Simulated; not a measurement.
# K2Nd2Se4, PBE +U: a self-consistent calculation at fixed positions

Program: an electronic-structure code (development build), plane waves with its own PAW datasets. The cell is a known structure type with other elements put in, at an estimated volume. It was generated, and needn't be a real material.

## Input

Lengths are in Å, energies in eV and positions fractional. Keys for the starting density, mixing and convergence are left out.

```yaml
crystal:
  lattice:
    - [4.20965777, 7.29132081, 0.0]
    - [-2.10482888, 3.6456604, 0.0]
    - [0.0, -2.43043994, 7.54315928]
  atoms:
    - { symbol: K, position: [0.0, 0.0, 0.0] }
    - { symbol: K, position: [0.5, 0.0, 0.0] }
    - { symbol: Nd, position: [0.25, 0.5, 0.5], spin: 3.0 }
    - { symbol: Nd, position: [0.75, 0.5, 0.5], spin: -3.0 }
    - { symbol: Se, position: [0.1208, 0.2416, 0.7248] }
    - { symbol: Se, position: [0.6208, 0.2416, 0.7248] }
    - { symbol: Se, position: [0.3792, 0.7584, 0.2752] }
    - { symbol: Se, position: [0.8792, 0.7584, 0.2752] }
kpoints:
  mp_grid: { grid: [3, 5, 3], shift: [0.5, 0.0, 0.5] }
magnetization:
  spin_polarized: true
scf:
  occupations: { method: fermi_dirac }
hamiltonian:
  pseudopotentials: { kind: paw }
  xc: pbe
  hubbard:
    projectors: all-electron-ortho-atomic
    sites: [{ species: Nd, l: f, u_eff: 7.39 }]
basis:
  ecutwfc: 420
```

## Result

- Free energy: -39626.1708 eV per cell, -4953.2713 eV per atom (its zero depends on the PAW datasets)
- Energy extrapolated to zero smearing: -39626.1707 eV per cell
- Valence electrons: 110
- k-points at the start of the run: 23
- Spin: collinear
- Total spin moment of the cell: about 0.0 μB

Electrons near each atom are the smooth valence density's integral over a sphere (radii in Å: K 1.40, Nd 1.40, Se 1.40). The spheres may overlap, only waves up to 11 Å⁻¹ are summed, and the values aren't ionic charges. The spin moments are the program's own, from other spheres that don't overlap.

| Atom | Electrons | Spin moment, μB |
|---|---|---|
| K 1 | 7.87 | 0.00 |
| K 2 | 7.87 | 0.00 |
| Nd 3 | 11.38 | 3.00 |
| Nd 4 | 11.38 | -3.00 |
| Se 5 | 15.14 | -0.01 |
| Se 6 | 15.14 | 0.01 |
| Se 7 | 15.14 | -0.01 |
| Se 8 | 15.14 | 0.01 |

Long-wave Fourier components of the smooth valence density, as its integral over the cell times exp(-iG·r), in electrons:

| h k l | d, Å | Re | Im |
|---|---|---|---|
| 0 0 1 | 7.543 | -17.6 | 0.00 |
| 0 0 2 | 3.772 | -19.0 | 0.00 |
| 2 0 0 | 3.599 | -1.44 | 0.00 |
| 0 1 0 | 3.599 | -1.44 | 0.00 |
| 2 1 -1 | 3.599 | -1.44 | 0.00 |
| 2 0 -1 | 3.470 | -20.9 | 0.00 |
| 0 1 -1 | 3.470 | -20.9 | 0.00 |
| 2 1 0 | 3.470 | -20.9 | 0.00 |
| 2 0 1 | 3.064 | 67.0 | 0.00 |
| 0 1 1 | 3.064 | 67.0 | 0.00 |
| 2 1 -2 | 3.064 | 67.0 | 0.00 |
| 2 0 -2 | 2.839 | 8.59 | 0.00 |
| 0 1 -2 | 2.839 | 8.59 | 0.00 |
| 2 1 1 | 2.839 | 8.59 | 0.00 |

This state isn't known to be the ground state. An open f shell has many self-consistent states, and a run often ends in a higher one.
